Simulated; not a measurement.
# Gd2As2, PBE: a self-consistent calculation at fixed positions

Program: an electronic-structure code (development build), plane waves with its own PAW datasets. The cell is strained, with displaced atoms. It was generated, and needn't be a real material.

## Input

Lengths are in Å, energies in eV and positions fractional. Keys for the starting density, mixing and convergence are left out.

```yaml
crystal:
  lattice:
    - [-2.914668, -0.000332, 2.914175]
    - [2.914161, 0.00023, 2.913668]
    - [0.000561, 5.826484, -0.000102]
  atoms:
    - { symbol: Gd, position: [0.009875, 0.025457, 0.990425] }
    - { symbol: Gd, position: [0.489087, 0.559832, 0.514882] }
    - { symbol: As, position: [0.9385, 0.954605, 0.494497] }
    - { symbol: As, position: [0.507315, 0.534153, 0.981171] }
kpoints:
  mp_grid: { grid: [5, 5, 3], shift: [0.5, 0.5, 0.5] }
magnetization:
  spin_polarized: false
scf:
  occupations: { method: fermi_dirac }
  lower_state_search: "off"
hamiltonian:
  pseudopotentials: { kind: paw }
  xc: pbe
basis:
  ecutwfc: 420
```

## Result

- Free energy: -28367.4597 eV per cell, -7091.8649 eV per atom (its zero depends on the PAW datasets)
- Energy extrapolated to zero smearing: -28366.6359 eV per cell
- Valence electrons: 66
- k-points at the start of the run: 38
- Spin: not polarised

Electrons near each atom are the smooth valence density's integral over a sphere (radii in Å: Gd 1.40, As 1.40). The spheres may overlap, only waves up to 11 Å⁻¹ are summed, and the values aren't ionic charges.

| Atom | Electrons |
|---|---|
| Gd 1 | 15.85 |
| Gd 2 | 15.99 |
| As 3 | 14.31 |
| As 4 | 14.23 |

Long-wave Fourier components of the smooth valence density, as the integral over the cell of the density times exp(-iG·r), in electrons:

| h k l | d, Å | Re | Im |
|---|---|---|---|
| 0 0 1 | 5.827 | -0.06 | 3.47 |
| 1 0 0 | 4.122 | -0.89 | 3.41 |
| 0 1 0 | 4.121 | 0.53 | 8.74 |
| 1 0 -1 | 3.365 | 1.84 | -1.53 |
| 0 1 1 | 3.365 | 0.55 | -8.78 |
| 1 0 1 | 3.365 | 2.24 | -5.58 |
| 0 1 -1 | 3.364 | 1.47 | -4.89 |
| 1 -1 0 | 2.914 | 39.1 | 8.06 |
| 1 1 0 | 2.914 | 37.0 | -1.69 |
| 0 0 2 | 2.913 | 39.7 | 2.35 |
| 1 -1 -1 | 2.607 | 1.29 | -4.53 |
| 1 -1 1 | 2.606 | 0.13 | -0.34 |
| 1 1 -1 | 2.606 | 1.04 | -9.42 |
| 1 1 1 | 2.606 | 2.74 | -5.07 |

This state isn't known to be the ground state. Spin polarisation was switched off, and a magnetic state may lie much lower.
